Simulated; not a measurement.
# BCN2H5, a composed functional: a self-consistent calculation at fixed positions

Program: an electronic-structure code (development build), plane waves with its own PAW datasets. The system is an isolated atom, molecule or cluster in a periodic box.

## Input

Lengths are in Å, energies in eV and positions fractional. Keys for the starting density, mixing and convergence are left out.

```yaml
crystal:
  lattice:
    - [13.508772, 0.0, 0.0]
    - [0.0, 12.45185, 0.0]
    - [0.0, 0.0, 13.949991]
  atoms:
    - { symbol: B, position: [0.487977981, 0.546710104, 0.518800222], spin: 0.25 }
    - { symbol: C, position: [0.558462094, 0.470214768, 0.588162141], spin: 0.25 }
    - { symbol: "N", position: [0.431548609, 0.607228122, 0.468859], spin: 0.25 }
    - { symbol: "N", position: [0.398056174, 0.56940031, 0.373050701], spin: 0.25 }
    - { symbol: H, position: [0.560691775, 0.392771878, 0.560802352] }
    - { symbol: H, position: [0.541219951, 0.480195702, 0.661768132] }
    - { symbol: H, position: [0.633310703, 0.506228066, 0.568540793] }
    - { symbol: H, position: [0.366689297, 0.495610066, 0.378695436] }
    - { symbol: H, position: [0.459708099, 0.558504486, 0.338231868] }
kpoints:
  mp_grid: { grid: [1, 1, 1], shift: [0.0, 0.0, 0.0] }
magnetization:
  spin_polarized: true
scf:
  occupations: { method: gaussian, width: 0.1706 }
hamiltonian:
  pseudopotentials: { kind: paw }
  xc:
    exchange: { pbe: { weight: 1.0, kappa: 0.925, mu: 0.1689 } }
    correlation: lyp
basis:
  ecutwfc: 420
total_charge: 1
```

## Result

- Free energy: -1235.7972 eV per cell, -137.3108 eV per atom (its zero depends on the PAW datasets)
- Energy extrapolated to zero smearing: -1235.7972 eV per cell
- Valence electrons: 21
- k-points at the start of the run: 1
- Spin: collinear
- Total spin moment of the cell: about 1.0 μB

Electrons near each atom are the smooth valence density's integral over a sphere (radii in Å: B 1.15, C 1.06, N 1.02, H 0.66). The spheres may overlap, only waves up to 11 Å⁻¹ are summed, and the values aren't ionic charges. The spin moments are the program's own, from other spheres that don't overlap.

| Atom | Electrons | Spin moment, μB |
|---|---|---|
| B 1 | 3.65 | 0.02 |
| C 2 | 4.49 | 0.00 |
| N 3 | 5.15 | 0.21 |
| N 4 | 5.25 | 0.13 |
| H 5 | 0.92 | 0.00 |
| H 6 | 0.88 | 0.00 |
| H 7 | 0.80 | 0.00 |
| H 8 | 0.94 | 0.01 |
| H 9 | 1.03 | 0.01 |

Long-wave Fourier components of the smooth valence density, as its integral over the cell times exp(-iG·r), in electrons:

| h k l | d, Å | Re | Im |
|---|---|---|---|
| 0 0 1 | 13.950 | -17.2 | -1.76 |
| 1 0 0 | 13.509 | -18.1 | -3.28 |
| 0 1 0 | 12.452 | -18.5 | 4.76 |
| 1 0 1 | 9.704 | 10.7 | 3.56 |
| 1 0 -1 | 9.704 | 19.2 | 1.37 |
| 0 1 1 | 9.290 | 17.9 | -2.77 |
| 0 1 -1 | 9.290 | 12.2 | -5.34 |
| 1 1 0 | 9.156 | 19.0 | -1.47 |
| 1 -1 0 | 9.156 | 12.9 | 6.62 |
| 1 1 1 | 7.654 | -14.1 | -0.03 |
| 1 1 -1 | 7.654 | -17.0 | 3.25 |
| 1 -1 1 | 7.654 | -4.34 | -5.16 |
| 1 -1 -1 | 7.654 | -16.8 | -5.56 |
| 0 0 2 | 6.975 | 8.63 | 1.88 |

This state isn't known to be the ground state.
